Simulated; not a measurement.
# B2Bi2, a composed functional: a self-consistent calculation at fixed positions

Program: an electronic-structure code (development build), plane waves with its own PAW datasets. The cell is a known structure type with other elements put in, at an estimated volume. It was generated, and needn't be a real material.

## Input

Lengths are in Å, energies in eV and positions fractional. Keys for the starting density, mixing and convergence are left out.

```yaml
crystal:
  lattice:
    - [3.924771, 0.0, 0.0]
    - [-1.962385, 3.398953, 0.0]
    - [0.0, 0.0, 5.428914]
  atoms:
    - { symbol: B, position: [0.0, 0.0, 0.0] }
    - { symbol: B, position: [0.0, 0.0, 0.5] }
    - { symbol: Bi, position: [0.33333, 0.66667, 0.25] }
    - { symbol: Bi, position: [0.66666, 0.33333, 0.75] }
kpoints:
  mp_grid: { grid: [5, 5, 4], shift: [0.0, 0.0, 0.5] }
magnetization:
  spin_polarized: false
scf:
  occupations: { method: fermi_dirac }
  lower_state_search: "off"
hamiltonian:
  pseudopotentials: { kind: paw }
  xc: { exchange: { rpbe: 0.15, slater: 0.85 }, correlation: lda }
basis:
  ecutwfc: 420
```

## Result

- Free energy: -24596.5559 eV per cell, -6149.1390 eV per atom (its zero depends on the PAW datasets)
- Energy extrapolated to zero smearing: -24596.5241 eV per cell
- Valence electrons: 36
- k-points at the start of the run: 10
- Spin: not polarised

Electrons near each atom are the smooth valence density's integral over a sphere (radii in Å: B 1.15, Bi 1.40). The spheres may overlap, only waves up to 11 Å⁻¹ are summed, and the values aren't ionic charges.

| Atom | Electrons |
|---|---|
| B 1 | 2.44 |
| B 2 | 2.44 |
| Bi 3 | 12.89 |
| Bi 4 | 12.89 |

Long-wave Fourier components of the smooth valence density, as its integral over the cell times exp(-iG·r), in electrons:

| h k l | d, Å | Re | Im |
|---|---|---|---|
| 0 1 0 | 3.399 | -5.68 | 0.00 |
| 1 0 0 | 3.399 | -5.68 | 0.00 |
| 1 -1 0 | 3.399 | -5.68 | 0.00 |
| 0 1 1 | 2.881 | 13.1 | 0.00 |
| 0 1 -1 | 2.881 | -13.1 | 0.00 |
| 1 0 1 | 2.881 | -13.1 | 0.00 |
| 1 0 -1 | 2.881 | 13.1 | 0.00 |
| 1 -1 1 | 2.881 | 13.1 | 0.00 |
| 1 -1 -1 | 2.881 | -13.1 | 0.00 |
| 0 0 2 | 2.715 | -11.7 | 0.00 |
| 0 1 2 | 2.121 | 5.95 | 0.00 |
| 0 1 -2 | 2.121 | 5.95 | 0.00 |
| 1 0 2 | 2.121 | 5.95 | 0.00 |
| 1 0 -2 | 2.121 | 5.95 | 0.00 |

This state isn't known to be the ground state.
